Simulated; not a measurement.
# FeO3Sr, a composed functional +U: a self-consistent calculation at fixed positions

Program: an electronic-structure code (development build), plane waves with its own PAW datasets. The cell is a known structure type with other elements put in, then strained and with its atoms displaced. It was generated, and needn't be a real material.

## Input

Lengths are in Å, energies in eV and positions fractional. Keys for the starting density, mixing and convergence are left out.

```yaml
crystal:
  lattice:
    - [3.726774, -0.043938, 0.101608]
    - [-0.043938, 3.89493, -0.02258]
    - [0.101608, -0.02258, 3.999278]
  atoms:
    - { symbol: Fe, position: [0.507761, 0.499701, 0.507231] }
    - { symbol: O, position: [0.508332, 0.493823, 0.990872] }
    - { symbol: O, position: [0.000982, 0.502421, 0.48737] }
    - { symbol: O, position: [0.49643, 0.995381, 0.496504] }
    - { symbol: Sr, position: [0.996809, 0.005065, 0.002143] }
kpoints:
  mp_grid: { grid: [5, 5, 5], shift: [0.5, 0.0, 0.0] }
magnetization:
  spin_polarized: false
scf:
  occupations: { method: fermi_dirac }
  lower_state_search: "off"
hamiltonian:
  pseudopotentials: { kind: paw }
  xc:
    exchange: { pbe: { weight: 1.0, kappa: 0.674, mu: 0.2668 } }
    correlation: lyp
  hubbard:
    projectors: all-electron-ortho-atomic
    sites: [{ species: Fe, l: d, u_eff: 4.67 }]
basis:
  ecutwfc: 420
```

## Result

- Free energy: -9773.1554 eV per cell, -1954.6311 eV per atom (its zero depends on the PAW datasets)
- Energy extrapolated to zero smearing: -9773.0594 eV per cell
- Valence electrons: 44
- k-points at the start of the run: 63
- Spin: not polarised

Electrons near each atom are the smooth valence density's integral over a sphere (radii in Å: Fe 1.40, O 0.95, Sr 1.40). The spheres may overlap, only waves up to 11 Å⁻¹ are summed, and the values aren't ionic charges.

| Atom | Electrons |
|---|---|
| Fe 1 | 16.70 |
| O 2 | 5.65 |
| O 3 | 5.68 |
| O 4 | 5.66 |
| Sr 5 | 8.07 |

Eigenvalues of the Hubbard occupation matrices (for one spin):

- Fe 1 3d: 0.28 0.32 0.65 0.92 0.97

Long-wave Fourier components of the smooth valence density, as the integral over the cell of the density times exp(-iG·r), in electrons:

| h k l | d, Å | Re | Im |
|---|---|---|---|
| 0 0 1 | 3.995 | -11.7 | 0.27 |
| 0 1 0 | 3.894 | -11.8 | -0.19 |
| 1 0 0 | 3.722 | -11.7 | 0.85 |
| 0 1 -1 | 2.803 | 10.7 | 0.09 |
| 1 0 1 | 2.797 | 10.7 | -1.15 |
| 0 1 1 | 2.774 | 10.7 | -1.03 |
| 1 -1 0 | 2.722 | 10.5 | -0.73 |
| 1 1 0 | 2.661 | 10.3 | -0.73 |
| 1 0 -1 | 2.655 | 10.4 | 0.91 |
| 1 -1 1 | 2.299 | 4.49 | 1.30 |
| 1 1 1 | 2.246 | 4.23 | 1.42 |
| 1 -1 -1 | 2.203 | 3.97 | -0.62 |
| 1 1 -1 | 2.184 | 3.91 | -0.47 |
| 0 0 2 | 1.997 | 19.5 | 0.14 |

A later search on this cell and these settings reached a state 3.5 meV per atom lower, so the state above isn't the ground state. Spin polarisation was switched off, and a magnetic state may lie much lower.
